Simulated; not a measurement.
# O6Ba2MoFe, r2SCAN: a self-consistent calculation at fixed positions

Program: an electronic-structure code (development build), plane waves with its own PAW datasets. The cell is a known structure type with other elements put in, then strained and with its atoms displaced. It was generated, and needn't be a real material.

## Input

Lengths are in Å, energies in eV and positions fractional. Keys for the starting density, mixing and convergence are left out.

```yaml
crystal:
  lattice:
    - [-0.101175, 4.03915, 4.020864]
    - [3.815053, 0.030271, 3.889419]
    - [4.004479, 4.09713, -0.159155]
  atoms:
    - { symbol: O, position: [0.727734, 0.241133, 0.270665] }
    - { symbol: O, position: [0.259994, 0.739995, 0.259603] }
    - { symbol: O, position: [0.28232, 0.733604, 0.757465] }
    - { symbol: O, position: [0.722677, 0.280101, 0.740399] }
    - { symbol: O, position: [0.263561, 0.273339, 0.724297] }
    - { symbol: O, position: [0.717115, 0.731485, 0.284542] }
    - { symbol: Ba, position: [0.226444, 0.264621, 0.226699] }
    - { symbol: Ba, position: [0.724397, 0.763948, 0.759881] }
    - { symbol: Mo, position: [0.504181, 0.489458, 0.494562] }
    - { symbol: Fe, position: [0.971287, 0.012441, 0.013676] }
kpoints:
  mp_grid: { grid: [4, 4, 4], shift: [0.5, 0.5, 0.0] }
magnetization:
  spin_polarized: false
scf:
  occupations: { method: cold, width: 0.2418 }
  lower_state_search: "off"
hamiltonian:
  pseudopotentials: { kind: paw }
  xc: r2scan
basis:
  ecutwfc: 500
```

## Result

- Free energy: -24801.5733 eV per cell, -2480.1573 eV per atom (its zero depends on the PAW datasets)
- Energy extrapolated to zero smearing: -24801.5733 eV per cell
- Valence electrons: 86
- k-points at the start of the run: 32
- Spin: not polarised

Electrons near each atom are the smooth valence density's integral over a sphere (radii in Å: O 0.95, Ba 1.40, Mo 1.40, Fe 1.40). The spheres may overlap, only waves up to 11 Å⁻¹ are summed, and the values aren't ionic charges.

| Atom | Electrons |
|---|---|
| O 1 | 5.81 |
| O 2 | 5.74 |
| O 3 | 5.72 |
| O 4 | 5.78 |
| O 5 | 5.78 |
| O 6 | 5.80 |
| Ba 7 | 7.42 |
| Ba 8 | 7.43 |
| Mo 9 | 14.05 |
| Fe 10 | 15.63 |

Long-wave Fourier components of the smooth valence density, as its integral over the cell times exp(-iG·r), in electrons:

| h k l | d, Å | Re | Im |
|---|---|---|---|
| 0 0 1 | 4.793 | 1.27 | -1.31 |
| 1 0 0 | 4.702 | -1.80 | 2.50 |
| 1 1 1 | 4.544 | 1.79 | -0.67 |
| 0 1 0 | 4.498 | 0.22 | -1.55 |
| 1 0 1 | 4.052 | 22.5 | -2.23 |
| 1 1 0 | 4.027 | 22.5 | 0.96 |
| 0 1 1 | 3.952 | 21.9 | -1.65 |
| 1 0 -1 | 2.929 | 16.3 | 2.49 |
| 0 1 -1 | 2.864 | 16.1 | 1.40 |
| 1 1 2 | 2.860 | 15.4 | 2.03 |
| 2 1 1 | 2.848 | 15.1 | 2.42 |
| 1 -1 0 | 2.799 | 15.1 | 4.20 |
| 1 2 1 | 2.724 | 14.7 | -0.57 |
| 1 1 -1 | 2.485 | 5.00 | 1.92 |

This state isn't known to be the ground state.
